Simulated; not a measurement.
# SiCs2Te6, PBE: a self-consistent calculation at fixed positions

Program: an electronic-structure code (development build), plane waves with its own PAW datasets. The cell is a known structure type with other elements put in, at an estimated volume. It was generated, and needn't be a real material.

## Input

Lengths are in Å, energies in eV and positions fractional. Keys for the starting density, mixing and convergence are left out.

```yaml
crystal:
  lattice:
    - [0.0, 5.492329, 5.492329]
    - [5.492329, 0.0, 5.492329]
    - [5.492329, 5.492329, 0.0]
  atoms:
    - { symbol: Si, position: [0.0, 0.0, 0.0] }
    - { symbol: Cs, position: [0.25, 0.25, 0.25] }
    - { symbol: Cs, position: [0.75, 0.75, 0.75] }
    - { symbol: Te, position: [0.79, 0.21, 0.21] }
    - { symbol: Te, position: [0.21, 0.79, 0.21] }
    - { symbol: Te, position: [0.21, 0.79, 0.79] }
    - { symbol: Te, position: [0.79, 0.21, 0.79] }
    - { symbol: Te, position: [0.21, 0.21, 0.79] }
    - { symbol: Te, position: [0.79, 0.79, 0.21] }
kpoints:
  mp_grid: { grid: [3, 3, 3], shift: [0.0, 0.0, 0.0] }
magnetization:
  spin_polarized: false
scf:
  occupations: { method: fermi_dirac }
  lower_state_search: "off"
hamiltonian:
  pseudopotentials: { kind: paw }
  xc: pbe
basis:
  ecutwfc: 420
```

## Result

- Free energy: -53854.6238 eV per cell, -5983.8471 eV per atom (its zero depends on the PAW datasets)
- Energy extrapolated to zero smearing: -53854.5537 eV per cell
- Valence electrons: 118
- k-points at the start of the run: 4
- Spin: not polarised

Electrons near each atom are the smooth valence density's integral over a sphere (radii in Å: Si 1.40, Cs 1.40, Te 1.40). The spheres may overlap, only waves up to 11 Å⁻¹ are summed, and the values aren't ionic charges.

| Atom | Electrons |
|---|---|
| Si 1 | 5.06 |
| Cs 2 | 6.71 |
| Cs 3 | 6.71 |
| Te 4 | 14.22 |
| Te 5 | 14.22 |
| Te 6 | 14.22 |
| Te 7 | 14.22 |
| Te 8 | 14.22 |
| Te 9 | 14.22 |

Long-wave Fourier components of the smooth valence density, as its integral over the cell times exp(-iG·r), in electrons:

| h k l | d, Å | Re | Im |
|---|---|---|---|
| 0 0 1 | 6.342 | 23.8 | 0.00 |
| 0 1 0 | 6.342 | 23.8 | 0.00 |
| 1 0 0 | 6.342 | 23.8 | 0.00 |
| 1 1 1 | 6.342 | 23.8 | 0.00 |
| 0 1 1 | 5.492 | 20.3 | 0.00 |
| 1 0 1 | 5.492 | 20.3 | 0.00 |
| 1 1 0 | 5.492 | 20.3 | 0.00 |
| 0 1 -1 | 3.884 | -6.15 | 0.00 |
| 1 0 -1 | 3.884 | -6.15 | 0.00 |
| 1 1 2 | 3.884 | -6.15 | 0.00 |
| 1 2 1 | 3.884 | -6.15 | 0.00 |
| 1 -1 0 | 3.884 | -6.15 | 0.00 |
| 2 1 1 | 3.884 | -6.15 | 0.00 |
| 0 1 2 | 3.312 | -2.37 | 0.00 |

This state isn't known to be the ground state.
